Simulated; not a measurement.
# N2OH4, PBE: a self-consistent calculation at fixed positions

Program: an electronic-structure code (development build), plane waves with its own PAW datasets. The system is an isolated atom, molecule or cluster in a periodic box.

## Input

Lengths are in Å, energies in eV and positions fractional. Keys for the starting density, mixing and convergence are left out.

```yaml
crystal:
  lattice:
    - [12.523247, 0.0, 0.0]
    - [0.0, 11.920671, 0.0]
    - [0.0, 0.0, 12.881466]
  atoms:
    - { symbol: "N", position: [0.465868032, 0.565250615, 0.499142855] }
    - { symbol: "N", position: [0.520006355, 0.523055779, 0.588995806] }
    - { symbol: O, position: [0.536736568, 0.559160517, 0.424002852] }
    - { symbol: H, position: [0.413830705, 0.521477523, 0.484009977] }
    - { symbol: H, position: [0.536772539, 0.434749385, 0.567331312] }
    - { symbol: H, position: [0.586169295, 0.556709831, 0.597677435] }
    - { symbol: H, position: [0.540470029, 0.478947594, 0.402322565] }
kpoints:
  mp_grid: { grid: [1, 1, 1], shift: [0.0, 0.0, 0.0] }
magnetization:
  spin_polarized: false
scf:
  occupations: { method: gaussian, width: 0.0461 }
  lower_state_search: "off"
hamiltonian:
  pseudopotentials: { kind: paw }
  xc: pbe
basis:
  ecutwfc: 420
```

## Result

- Free energy: -1395.1878 eV per cell, -199.3125 eV per atom (its zero depends on the PAW datasets)
- Energy extrapolated to zero smearing: -1395.1878 eV per cell
- Valence electrons: 20
- k-points at the start of the run: 1
- Spin: not polarised

Electrons near each atom are the smooth valence density's integral over a sphere (radii in Å: N 1.02, O 0.95, H 0.66). The spheres may overlap, only waves up to 11 Å⁻¹ are summed, and the values aren't ionic charges.

| Atom | Electrons |
|---|---|
| N 1 | 5.95 |
| N 2 | 5.50 |
| O 3 | 6.07 |
| H 4 | 1.34 |
| H 5 | 0.83 |
| H 6 | 1.15 |
| H 7 | 1.00 |

Long-wave Fourier components of the smooth valence density, as its integral over the cell times exp(-iG·r), in electrons:

| h k l | d, Å | Re | Im |
|---|---|---|---|
| 0 0 1 | 12.882 | -17.6 | 0.22 |
| 1 0 0 | 12.523 | -18.9 | 1.35 |
| 0 1 0 | 11.921 | -18.4 | 4.98 |
| 1 0 1 | 8.979 | 16.8 | -1.18 |
| 1 0 -1 | 8.979 | 16.6 | -0.75 |
| 0 1 1 | 8.749 | 16.8 | -4.81 |
| 0 1 -1 | 8.749 | 15.6 | -4.17 |
| 1 1 0 | 8.634 | 17.3 | -5.98 |
| 1 -1 0 | 8.634 | 17.5 | 3.42 |
| 1 1 1 | 7.172 | -15.9 | 5.61 |
| 1 1 -1 | 7.172 | -14.6 | 4.73 |
| 1 -1 1 | 7.172 | -14.9 | -3.13 |
| 1 -1 -1 | 7.172 | -15.9 | -3.49 |
| 0 0 2 | 6.441 | 11.7 | -0.03 |

This state isn't known to be the ground state.
